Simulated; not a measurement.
# H6Cs2Be2, PBE: a self-consistent calculation at fixed positions

Program: an electronic-structure code (development build), plane waves with its own PAW datasets. The cell is strained, with displaced atoms. It was generated, and needn't be a real material.

## Input

Lengths are in Å, energies in eV and positions fractional. Keys for the starting density, mixing and convergence are left out.

```yaml
crystal:
  lattice:
    - [4.999005, -0.016488, -0.024964]
    - [-0.019202, 5.854884, -0.013178]
    - [-2.410423, -0.008737, 7.329116]
  atoms:
    - { symbol: H, position: [0.915723, 0.247461, 0.647968] }
    - { symbol: H, position: [0.107914, 0.736461, 0.354566] }
    - { symbol: Cs, position: [0.178575, 0.751171, 0.769775] }
    - { symbol: Cs, position: [0.832207, 0.254606, 0.240112] }
    - { symbol: H, position: [0.701579, 0.446338, 0.826717] }
    - { symbol: H, position: [0.319268, 0.954133, 0.17697] }
    - { symbol: H, position: [0.296165, 0.553606, 0.167325] }
    - { symbol: H, position: [0.701631, 0.062965, 0.830403] }
    - { symbol: Be, position: [0.760163, 0.238829, 0.761376] }
    - { symbol: Be, position: [0.243614, 0.748479, 0.245515] }
kpoints:
  mp_grid: { grid: [4, 3, 3], shift: [0.5, 0.5, 0.5] }
magnetization:
  spin_polarized: false
scf:
  occupations: { method: cold, width: 0.1926 }
  lower_state_search: "off"
hamiltonian:
  pseudopotentials: { kind: paw }
  xc: pbe
basis:
  ecutwfc: 420
```

## Result

- Free energy: -11623.0081 eV per cell, -1162.3008 eV per atom (its zero depends on the PAW datasets)
- Energy extrapolated to zero smearing: -11623.0081 eV per cell
- Valence electrons: 28
- k-points at the start of the run: 18
- Spin: not polarised

Electrons near each atom are the smooth valence density's integral over a sphere (radii in Å: H 0.66, Cs 1.40, Be 1.31). The spheres may overlap, only waves up to 11 Å⁻¹ are summed, and the values aren't ionic charges.

| Atom | Electrons |
|---|---|
| H 1 | 0.72 |
| H 2 | 0.77 |
| Cs 3 | 6.69 |
| Cs 4 | 6.69 |
| H 5 | 0.71 |
| H 6 | 0.70 |
| H 7 | 0.72 |
| H 8 | 0.77 |
| Be 9 | 2.55 |
| Be 10 | 2.50 |

Long-wave Fourier components of the smooth valence density, as its integral over the cell times exp(-iG·r), in electrons:

| h k l | d, Å | Re | Im |
|---|---|---|---|
| 0 0 1 | 7.317 | 2.25 | -0.03 |
| 0 1 0 | 5.855 | -0.14 | -0.11 |
| 1 0 0 | 4.741 | 5.67 | -0.26 |
| 1 0 -1 | 4.720 | -4.38 | -0.02 |
| 0 1 -1 | 4.582 | 5.77 | -0.07 |
| 0 1 1 | 4.561 | -5.76 | 0.51 |
| 1 -1 0 | 3.698 | -11.7 | 0.37 |
| 1 -1 -1 | 3.683 | -3.61 | -0.26 |
| 1 1 0 | 3.671 | 11.2 | -0.34 |
| 1 1 -1 | 3.666 | 3.67 | -0.22 |
| 0 0 2 | 3.659 | -12.6 | 0.63 |
| 1 0 1 | 3.504 | 0.22 | -0.16 |
| 1 0 -2 | 3.479 | -2.69 | -0.14 |
| 0 1 -2 | 3.109 | 1.68 | 0.12 |

This state isn't known to be the ground state.
